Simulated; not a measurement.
# OI, PBE: a self-consistent calculation at fixed positions

Program: an electronic-structure code (development build), plane waves with its own PAW datasets. The system is an isolated atom, molecule or cluster in a periodic box.

## Input

Lengths are in Å, energies in eV and positions fractional. Keys for the starting density, mixing and convergence are left out.

```yaml
crystal:
  lattice:
    - [7.589371, 0.0, 0.0]
    - [0.0, 6.846872, 0.0]
    - [0.0, 0.0, 7.501981]
  atoms:
    - { symbol: O, position: [0.545275, 0.287613, 0.565211] }
    - { symbol: I, position: [0.797451, 0.495755, 0.754065] }
kpoints:
  mp_grid: { grid: [1, 1, 1], shift: [0.0, 0.0, 0.0] }
magnetization:
  spin_polarized: false
scf:
  occupations: { method: fermi_dirac }
  lower_state_search: "off"
hamiltonian:
  pseudopotentials: { kind: paw }
  xc: pbe
basis:
  ecutwfc: 420
```

## Result

- Free energy: -8073.7877 eV per cell, -4036.8939 eV per atom (its zero depends on the PAW datasets)
- Energy extrapolated to zero smearing: -8073.6615 eV per cell
- Valence electrons: 23
- k-points at the start of the run: 1
- Spin: not polarised

Electrons near each atom are the smooth valence density's integral over a sphere (radii in Å: O 0.95, I 1.40). The spheres may overlap, only waves up to 11 Å⁻¹ are summed, and the values aren't ionic charges.

| Atom | Electrons |
|---|---|
| O 1 | 5.09 |
| I 2 | 14.79 |

Long-wave Fourier components of the smooth valence density, as its integral over the cell times exp(-iG·r), in electrons:

| h k l | d, Å | Re | Im |
|---|---|---|---|
| 1 0 0 | 7.589 | -1.14 | 16.3 |
| 0 0 1 | 7.502 | -4.97 | 17.5 |
| 0 1 0 | 6.847 | -16.3 | -6.01 |
| 1 0 1 | 5.335 | -9.08 | 0.90 |
| 1 0 -1 | 5.335 | 18.8 | -3.05 |
| 1 1 0 | 5.084 | -0.94 | -8.58 |
| 1 -1 0 | 5.084 | -4.61 | -18.3 |
| 0 1 1 | 5.057 | 3.32 | -9.41 |
| 0 1 -1 | 5.057 | -1.64 | 18.9 |
| 1 1 1 | 4.208 | 8.06 | -6.81 |
| 1 1 -1 | 4.208 | -12.8 | -2.00 |
| 1 -1 1 | 4.208 | 14.0 | 0.24 |
| 1 -1 -1 | 4.208 | -13.8 | 8.42 |
| 2 0 0 | 3.795 | -5.79 | 4.04 |

This state isn't known to be the ground state.
